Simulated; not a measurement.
# Sr2H2Br2, r2SCAN: a self-consistent calculation at fixed positions

Program: an electronic-structure code (development build), plane waves with its own PAW datasets. The cell is a slab in vacuum. It was generated, and needn't be a real material.

## Input

Lengths are in Å, energies in eV and positions fractional. Keys for the starting density, mixing and convergence are left out.

```yaml
crystal:
  lattice:
    - [4.206536, 0.0, 0.0]
    - [0.014164, 4.184069, 0.0]
    - [0.0, 0.0, 19.414044]
  atoms:
    - { symbol: Sr, position: [0.065034, 0.506192, 0.261414] }
    - { symbol: Sr, position: [0.551085, 0.066387, 0.127048] }
    - { symbol: H, position: [0.032041, 0.99562, 0.189288] }
    - { symbol: H, position: [0.543461, 0.510199, 0.202709] }
    - { symbol: Br, position: [0.998713, 0.474903, 0.07582] }
    - { symbol: Br, position: [0.526733, 0.007662, 0.309311] }
kpoints:
  mp_grid: { grid: [4, 4, 1], shift: [0.5, 0.0, 0.0] }
magnetization:
  spin_polarized: false
scf:
  occupations: { method: fermi_dirac }
  lower_state_search: "off"
hamiltonian:
  pseudopotentials: { kind: paw }
  xc: r2scan
basis:
  ecutwfc: 500
```

## Result

- Free energy: -12736.5165 eV per cell, -2122.7528 eV per atom (its zero depends on the PAW datasets)
- Energy extrapolated to zero smearing: -12736.5165 eV per cell
- Valence electrons: 36
- k-points at the start of the run: 8
- Spin: not polarised

Electrons near each atom are the smooth valence density's integral over a sphere (radii in Å: Sr 1.40, H 0.66, Br 1.40). The spheres may overlap, only waves up to 11 Å⁻¹ are summed, and the values aren't ionic charges.

| Atom | Electrons |
|---|---|
| Sr 1 | 8.04 |
| Sr 2 | 8.06 |
| H 3 | 0.68 |
| H 4 | 0.69 |
| Br 5 | 6.20 |
| Br 6 | 6.18 |

Long-wave Fourier components of the smooth valence density, as the integral over the cell of the density times exp(-iG·r), in electrons:

| h k l | d, Å | Re | Im |
|---|---|---|---|
| 0 0 1 | 19.414 | 10.4 | -28.1 |
| 0 0 2 | 9.707 | -11.8 | -9.92 |
| 0 0 3 | 6.471 | 0.06 | 0.30 |
| 0 0 4 | 4.854 | -1.09 | -9.37 |
| 1 0 0 | 4.207 | -0.12 | 0.36 |
| 0 1 0 | 4.184 | -0.47 | -3.20 |
| 1 0 1 | 4.111 | 0.97 | 1.96 |
| 1 0 -1 | 4.111 | 1.52 | 0.67 |
| 0 1 1 | 4.090 | -3.16 | -2.33 |
| 0 1 -1 | 4.090 | 0.88 | -2.29 |
| 0 0 5 | 3.883 | -11.2 | -2.54 |
| 1 0 2 | 3.860 | 2.16 | 1.70 |
| 1 0 -2 | 3.860 | -1.40 | 1.76 |
| 0 1 2 | 3.842 | -2.50 | -0.60 |

This state isn't known to be the ground state.
